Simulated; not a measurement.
# SrTiO3, PBE: a self-consistent calculation at fixed positions

Program: an electronic-structure code (development build), plane waves with its own PAW datasets. The cell is strained, with displaced atoms. It was generated, and needn't be a real material.

## Input

Lengths are in Å, energies in eV and positions fractional. Keys for the starting density, mixing and convergence are left out.

```yaml
crystal:
  lattice:
    - [3.871329, -0.005806, -0.027556]
    - [-0.005806, 3.972114, -0.035778]
    - [-0.027556, -0.035778, 3.768622]
  atoms:
    - { symbol: Sr, position: [0.008083, 0.007218, 0.001904] }
    - { symbol: Ti, position: [0.4988, 0.49817, 0.490818] }
    - { symbol: O, position: [0.001947, 0.489112, 0.483725] }
    - { symbol: O, position: [0.500869, 0.993278, 0.496254] }
    - { symbol: O, position: [0.503617, 0.507679, 0.99565] }
kpoints:
  mp_grid: { grid: [5, 5, 5], shift: [0.5, 0.5, 0.0] }
magnetization:
  spin_polarized: false
scf:
  occupations: { method: fermi_dirac }
  lower_state_search: "off"
hamiltonian:
  pseudopotentials: { kind: paw }
  xc: pbe
basis:
  ecutwfc: 420
```

## Result

- Free energy: -7754.2968 eV per cell, -1550.8594 eV per atom (its zero depends on the PAW datasets)
- Energy extrapolated to zero smearing: -7754.2968 eV per cell
- Valence electrons: 40
- k-points at the start of the run: 63
- Spin: not polarised

Electrons near each atom are the smooth valence density's integral over a sphere (radii in Å: Sr 1.40, Ti 1.40, O 0.95). The spheres may overlap, only waves up to 11 Å⁻¹ are summed, and the values aren't ionic charges.

| Atom | Electrons |
|---|---|
| Sr 1 | 8.09 |
| Ti 2 | 12.29 |
| O 3 | 5.76 |
| O 4 | 5.74 |
| O 5 | 5.79 |

Long-wave Fourier components of the smooth valence density, as its integral over the cell times exp(-iG·r), in electrons:

| h k l | d, Å | Re | Im |
|---|---|---|---|
| 0 1 0 | 3.972 | -7.64 | -0.26 |
| 1 0 0 | 3.871 | -7.61 | -0.29 |
| 0 0 1 | 3.768 | -7.53 | -1.06 |
| 1 -1 0 | 2.776 | 6.66 | 0.62 |
| 1 1 0 | 2.768 | 6.60 | -0.98 |
| 0 1 -1 | 2.759 | 6.59 | -0.35 |
| 1 0 -1 | 2.720 | 6.50 | 0.08 |
| 0 1 1 | 2.708 | 6.37 | 0.75 |
| 1 0 1 | 2.681 | 6.36 | -0.14 |
| 1 1 -1 | 2.256 | 8.13 | -0.50 |
| 1 -1 1 | 2.238 | 8.06 | -0.17 |
| 1 -1 -1 | 2.232 | 7.97 | -0.54 |
| 1 1 1 | 2.206 | 7.82 | -0.12 |
| 0 2 0 | 1.986 | 16.0 | 0.29 |

This state isn't known to be the ground state.
